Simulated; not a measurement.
# S2Cu2Zn2O2, PBE +U: a self-consistent calculation at fixed positions

Program: an electronic-structure code (development build), plane waves with its own PAW datasets. The cell is a known structure type with other elements put in, then strained and with its atoms displaced. It was generated, and needn't be a real material.

## Input

Lengths are in Å, energies in eV and positions fractional. Keys for the starting density, mixing and convergence are left out.

```yaml
crystal:
  lattice:
    - [3.651175, 0.000982, 0.055622]
    - [0.000982, 3.705349, 0.018105]
    - [0.118361, 0.038527, 7.95481]
  atoms:
    - { symbol: S, position: [0.251837, 0.254355, 0.662253] }
    - { symbol: S, position: [0.753559, 0.746946, 0.334068] }
    - { symbol: Cu, position: [0.248141, 0.743113, 0.50206], spin: 1, spin_axis: [0.51322, 0.73441, 0.44414] }
    - { symbol: Cu, position: [0.756683, 0.250754, 0.500382], spin: 1, spin_axis: [-0.29529, -0.85805, 0.42018] }
    - { symbol: Zn, position: [0.241631, 0.247207, 0.152019] }
    - { symbol: Zn, position: [0.736149, 0.736007, 0.8477] }
    - { symbol: O, position: [0.253176, 0.774863, 0.000879] }
    - { symbol: O, position: [0.753131, 0.243847, 0.000788] }
kpoints:
  mp_grid: { grid: [5, 5, 3], shift: [0.0, 0.0, 0.0] }
magnetization:
  noncollinear: true
  spin_orbit: false
scf:
  occupations: { method: fermi_dirac, width: 0.0791 }
hamiltonian:
  pseudopotentials: { kind: paw }
  xc: pbe
  hubbard:
    projectors: all-electron-ortho-atomic
    sites: [{ species: Cu, l: d, u_eff: 3.66 }]
basis:
  ecutwfc: 420
```

## Result

- Free energy: -22823.0654 eV per cell, -2852.8832 eV per atom (its zero depends on the PAW datasets)
- Energy extrapolated to zero smearing: -22823.0038 eV per cell
- Valence electrons: 86
- k-points at the start of the run: 75
- Spin: spinor wavefunctions, with every site's spin moment under 0.01 μB

Electrons near each atom are the smooth valence density's integral over a sphere (radii in Å: S 1.32, Cu 1.40, Zn 1.40, O 0.95). The spheres may overlap, only waves up to 11 Å⁻¹ are summed, and the values aren't ionic charges.

| Atom | Electrons |
|---|---|
| S 1 | 5.54 |
| S 2 | 5.48 |
| Cu 3 | 19.22 |
| Cu 4 | 19.22 |
| Zn 5 | 11.00 |
| Zn 6 | 10.97 |
| O 7 | 5.47 |
| O 8 | 5.47 |

Eigenvalues of the Hubbard occupation matrices (spin and orbital together):

- Cu 3 3d: 0.96 0.96 0.96 0.96 0.97 0.97 0.99 0.99 0.99 0.99
- Cu 4 3d: 0.96 0.96 0.96 0.96 0.97 0.97 0.99 0.99 0.99 0.99

Long-wave Fourier components of the smooth valence density, as its integral over the cell times exp(-iG·r), in electrons:

| h k l | d, Å | Re | Im |
|---|---|---|---|
| 0 0 1 | 7.952 | -17.2 | 0.16 |
| 0 0 2 | 3.976 | 32.7 | -0.70 |
| 0 1 0 | 3.705 | -0.62 | -0.11 |
| 1 0 0 | 3.650 | 0.57 | -0.04 |
| 0 1 1 | 3.371 | -7.84 | -0.81 |
| 1 0 1 | 3.356 | -9.90 | -1.05 |
| 0 1 -1 | 3.346 | 10.6 | 0.79 |
| 1 0 -1 | 3.280 | 7.90 | 1.13 |
| 1 0 2 | 2.730 | -18.2 | -1.09 |
| 0 1 2 | 2.724 | -18.1 | -0.92 |
| 0 1 -2 | 2.698 | 18.6 | 0.59 |
| 0 0 3 | 2.651 | -30.5 | 0.61 |
| 1 0 -2 | 2.649 | 19.3 | 0.86 |
| 1 1 0 | 2.601 | 15.8 | -2.32 |

A later search on this cell and these settings reached a state 9.5 meV per atom lower, so the state above isn't the ground state.
